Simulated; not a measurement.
# Ta2S4Sn2, r2SCAN: a self-consistent calculation at fixed positions

Program: an electronic-structure code (development build), plane waves with its own PAW datasets. The cell matches entry 1524322 of the Crystallography Open Database, at 1.043 times its volume per atom.

## Input

Lengths are in Å, energies in eV and positions fractional. Keys for the starting density, mixing and convergence are left out.

```yaml
crystal:
  lattice:
    - [1.672073, 2.896114, 0.0]
    - [-1.672073, 2.896114, 0.0]
    - [0.0, 0.0, 17.643466]
  atoms:
    - { symbol: Ta, position: [0.3333, 0.3334, 0.25] }
    - { symbol: Ta, position: [0.6666, 0.6667, 0.75] }
    - { symbol: S, position: [0.0, 0.0, 0.16] }
    - { symbol: S, position: [0.0, 0.0, 0.66] }
    - { symbol: S, position: [0.0, 0.0, 0.34] }
    - { symbol: S, position: [0.0, 0.0, 0.84] }
    - { symbol: Sn, position: [0.0, 0.0, 0.0] }
    - { symbol: Sn, position: [0.0, 0.0, 0.5] }
kpoints:
  mp_grid: { grid: [6, 6, 1], shift: [0.0, 0.0, 0.0] }
magnetization:
  spin_polarized: false
scf:
  occupations: { method: fermi_dirac }
  lower_state_search: "off"
hamiltonian:
  pseudopotentials: { kind: paw }
  xc: r2scan
basis:
  ecutwfc: 500
```

## Result

- Free energy: -35596.8241 eV per cell, -4449.6030 eV per atom (its zero depends on the PAW datasets)
- Energy extrapolated to zero smearing: -35596.7798 eV per cell
- Valence electrons: 78
- k-points at the start of the run: 13
- Spin: not polarised

Electrons near each atom are the smooth valence density's integral over a sphere (radii in Å: Ta 1.40, S 1.32, Sn 1.40). The spheres may overlap, only waves up to 11 Å⁻¹ are summed, and the values aren't ionic charges.

| Atom | Electrons |
|---|---|
| Ta 1 | 11.26 |
| Ta 2 | 11.26 |
| S 3 | 5.52 |
| S 4 | 5.52 |
| S 5 | 5.52 |
| S 6 | 5.52 |
| Sn 7 | 12.06 |
| Sn 8 | 12.06 |

Long-wave Fourier components of the smooth valence density, as its integral over the cell times exp(-iG·r), in electrons:

| h k l | d, Å | Re | Im |
|---|---|---|---|
| 0 0 2 | 8.822 | -7.17 | 0.00 |
| 0 0 4 | 4.411 | 28.9 | 0.00 |
| 0 0 6 | 2.941 | 13.4 | 0.00 |
| 0 1 0 | 2.896 | 19.2 | 0.00 |
| 1 0 0 | 2.896 | 19.2 | 0.00 |
| 1 1 0 | 2.896 | 19.2 | 0.00 |
| 0 1 1 | 2.858 | -10.6 | 0.00 |
| 0 1 -1 | 2.858 | 10.6 | 0.00 |
| 1 0 1 | 2.858 | -10.6 | 0.00 |
| 1 0 -1 | 2.858 | 10.6 | 0.00 |
| 1 1 1 | 2.858 | 10.6 | 0.00 |
| 1 1 -1 | 2.858 | -10.6 | 0.00 |
| 0 1 2 | 2.752 | 17.0 | 0.00 |
| 0 1 -2 | 2.752 | 17.0 | 0.00 |

This state isn't known to be the ground state.
